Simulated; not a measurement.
# Ba2O6GdSb, r2SCAN: a self-consistent calculation at fixed positions

Program: an electronic-structure code (development build), plane waves with its own PAW datasets. The cell is a known structure type with other elements put in, at an estimated volume. It was generated, and needn't be a real material.

## Input

Lengths are in Å, energies in eV and positions fractional. Keys for the starting density, mixing and convergence are left out.

```yaml
crystal:
  lattice:
    - [0.0, 4.215269, 4.215269]
    - [4.215269, 0.0, 4.215269]
    - [4.215269, 4.215269, 0.0]
  atoms:
    - { symbol: Ba, position: [0.25, 0.25, 0.25] }
    - { symbol: Ba, position: [0.75, 0.75, 0.75] }
    - { symbol: O, position: [0.765, 0.235, 0.235] }
    - { symbol: O, position: [0.235, 0.765, 0.235] }
    - { symbol: O, position: [0.235, 0.765, 0.765] }
    - { symbol: O, position: [0.765, 0.235, 0.765] }
    - { symbol: O, position: [0.235, 0.235, 0.765] }
    - { symbol: O, position: [0.765, 0.765, 0.235] }
    - { symbol: Gd, position: [0.5, 0.5, 0.5] }
    - { symbol: Sb, position: [0.0, 0.0, 0.0] }
kpoints:
  mp_grid: { grid: [4, 4, 4], shift: [0.0, 0.0, 0.0] }
magnetization:
  spin_polarized: false
scf:
  occupations: { method: fermi_dirac }
  lower_state_search: standard
hamiltonian:
  pseudopotentials: { kind: paw }
  xc: r2scan
total_charge: -1
basis:
  ecutwfc: 500
```

## Result

- Free energy: -31176.9229 eV per cell, -3117.6923 eV per atom (its zero depends on the PAW datasets)
- Energy extrapolated to zero smearing: -31176.8882 eV per cell
- Valence electrons: 90
- k-points at the start of the run: 36 (the crystal's symmetry wasn't imposed)
- Spin: not polarised

Electrons near each atom are the smooth valence density's integral over a sphere (radii in Å: Ba 1.40, O 0.95, Gd 1.40, Sb 1.40). The spheres may overlap, only waves up to 11 Å⁻¹ are summed, and the values aren't ionic charges.

| Atom | Electrons |
|---|---|
| Ba 1 | 7.41 |
| Ba 2 | 7.41 |
| O 3 | 5.79 |
| O 4 | 5.79 |
| O 5 | 5.79 |
| O 6 | 5.79 |
| O 7 | 5.79 |
| O 8 | 5.79 |
| Gd 9 | 16.36 |
| Sb 10 | 14.12 |

Long-wave Fourier components of the smooth valence density, as its integral over the cell times exp(-iG·r), in electrons:

| h k l | d, Å | Re | Im |
|---|---|---|---|
| 0 0 1 | 4.867 | 0.48 | 0.00 |
| 0 1 0 | 4.867 | 0.48 | 0.00 |
| 1 0 0 | 4.867 | 0.48 | 0.00 |
| 1 1 1 | 4.867 | 0.48 | 0.00 |
| 0 1 1 | 4.215 | 24.1 | 0.00 |
| 1 0 1 | 4.215 | 24.1 | 0.00 |
| 1 1 0 | 4.215 | 24.1 | 0.00 |
| 0 1 -1 | 2.981 | 17.2 | 0.00 |
| 1 0 -1 | 2.981 | 17.2 | 0.00 |
| 1 1 2 | 2.981 | 17.2 | 0.00 |
| 1 2 1 | 2.981 | 17.2 | 0.00 |
| 1 -1 0 | 2.981 | 17.2 | 0.00 |
| 2 1 1 | 2.981 | 17.2 | 0.00 |
| 0 1 2 | 2.542 | -2.27 | 0.00 |

This state isn't known to be the ground state.
